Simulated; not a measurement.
# Rh2RuBGd, PBE: a self-consistent calculation at fixed positions

Program: an electronic-structure code (development build), plane waves with its own PAW datasets. The cell is a crystal's, with a point defect. It was generated, and needn't be a real material.

## Input

Lengths are in Å, energies in eV and positions fractional. Keys for the starting density, mixing and convergence are left out.

```yaml
crystal:
  lattice:
    - [4.283234, 0.062108, -0.005226]
    - [0.062108, 4.336611, -0.035395]
    - [-0.005226, -0.035395, 4.251532]
  atoms:
    - { symbol: Rh, position: [0.004881, 0.501772, 0.505012] }
    - { symbol: Rh, position: [0.503589, 0.000273, 0.491417] }
    - { symbol: Ru, position: [0.486019, 0.519032, 0.020897] }
    - { symbol: B, position: [0.497859, 0.507175, 0.497379] }
    - { symbol: Gd, position: [0.996765, 0.995205, 0.008226] }
kpoints:
  mp_grid: { grid: [4, 4, 4], shift: [0.5, 0.5, 0.0] }
magnetization:
  spin_polarized: false
scf:
  occupations: { method: fermi_dirac }
  lower_state_search: "off"
hamiltonian:
  pseudopotentials: { kind: paw }
  xc: pbe
basis:
  ecutwfc: 420
```

## Result

- Free energy: -28167.8175 eV per cell, -5633.5635 eV per atom (its zero depends on the PAW datasets)
- Energy extrapolated to zero smearing: -28167.3400 eV per cell
- Valence electrons: 71
- k-points at the start of the run: 32
- Spin: not polarised

Electrons near each atom are the smooth valence density's integral over a sphere (radii in Å: Rh 1.40, Ru 1.40, B 1.15, Gd 1.40). The spheres may overlap, only waves up to 11 Å⁻¹ are summed, and the values aren't ionic charges.

| Atom | Electrons |
|---|---|
| Rh 1 | 16.32 |
| Rh 2 | 16.30 |
| Ru 3 | 15.19 |
| B 4 | 3.27 |
| Gd 5 | 15.91 |

Long-wave Fourier components of the smooth valence density, as its integral over the cell times exp(-iG·r), in electrons:

| h k l | d, Å | Re | Im |
|---|---|---|---|
| 0 1 0 | 4.335 | -0.89 | 2.12 |
| 1 0 0 | 4.282 | -0.92 | -0.95 |
| 0 0 1 | 4.251 | -3.15 | -2.66 |
| 1 1 0 | 3.091 | 0.13 | 0.91 |
| 0 1 -1 | 3.060 | 2.21 | 1.48 |
| 1 0 -1 | 3.020 | 2.37 | -2.21 |
| 1 0 1 | 3.014 | 2.21 | 1.16 |
| 0 1 1 | 3.010 | 2.49 | 1.14 |
| 1 -1 0 | 3.003 | -0.14 | 2.41 |
| 1 1 -1 | 2.516 | 33.7 | 0.97 |
| 1 1 1 | 2.485 | 33.2 | -1.69 |
| 1 -1 1 | 2.465 | 33.0 | -0.20 |
| 1 -1 -1 | 2.442 | 32.2 | 2.34 |
| 0 2 0 | 2.167 | 29.3 | -1.35 |

This state isn't known to be the ground state.
